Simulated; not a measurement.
# NdO2, r2SCAN: a self-consistent calculation at fixed positions

Program: an electronic-structure code (development build), plane waves with its own PAW datasets. The system is an isolated atom, molecule or cluster in a periodic box.

## Input

Lengths are in Å, energies in eV and positions fractional. Keys for the starting density, mixing and convergence are left out.

```yaml
crystal:
  lattice:
    - [14.820491, 0.0, 0.0]
    - [0.0, 14.820491, 0.0]
    - [0.0, 0.0, 14.820491]
  atoms:
    - { symbol: Nd, position: [0.5, 0.5, 0.5], spin: 3 }
    - { symbol: O, position: [0.5, 0.5, 0.647940182] }
    - { symbol: O, position: [0.5, 0.5, 0.352059818] }
kpoints:
  mp_grid: { grid: [1, 1, 1], shift: [0.0, 0.0, 0.0] }
magnetization:
  spin_polarized: true
scf:
  occupations: { method: fermi_dirac }
hamiltonian:
  pseudopotentials: { kind: paw }
  xc: r2scan
basis:
  ecutwfc: 500
```

## Result

- Free energy: -8479.4578 eV per cell, -2826.4859 eV per atom (its zero depends on the PAW datasets)
- Energy extrapolated to zero smearing: -8479.4574 eV per cell
- Valence electrons: 26
- k-points at the start of the run: 1 (the crystal's symmetry wasn't imposed)
- Spin: collinear
- Total spin moment of the cell: about 2.0 μB

Electrons near each atom are the smooth valence density's integral over a sphere (radii in Å: Nd 1.40, O 0.95). The spheres may overlap, only waves up to 11 Å⁻¹ are summed, and the values aren't ionic charges. The spin moments are the program's own, from other spheres that don't overlap.

| Atom | Electrons | Spin moment, μB |
|---|---|---|
| Nd 1 | 11.60 | 2.91 |
| O 2 | 5.43 | -0.58 |
| O 3 | 5.43 | -0.58 |

Long-wave Fourier components of the smooth valence density, as its integral over the cell times exp(-iG·r), in electrons:

| h k l | d, Å | Re | Im |
|---|---|---|---|
| 0 0 1 | 14.820 | -20.1 | 0.00 |
| 0 1 0 | 14.820 | -25.4 | 0.00 |
| 1 0 0 | 14.820 | -25.4 | 0.00 |
| 0 1 1 | 10.480 | 19.6 | 0.00 |
| 0 1 -1 | 10.480 | 19.6 | 0.00 |
| 1 0 1 | 10.480 | 19.6 | 0.00 |
| 1 0 -1 | 10.480 | 19.6 | 0.00 |
| 1 1 0 | 10.480 | 24.9 | 0.00 |
| 1 -1 0 | 10.480 | 24.9 | 0.00 |
| 1 1 1 | 8.557 | -19.2 | 0.00 |
| 1 1 -1 | 8.557 | -19.2 | 0.00 |
| 1 -1 1 | 8.557 | -19.2 | 0.00 |
| 1 -1 -1 | 8.557 | -19.2 | 0.00 |
| 0 0 2 | 7.410 | 7.59 | 0.00 |

This state isn't known to be the ground state.
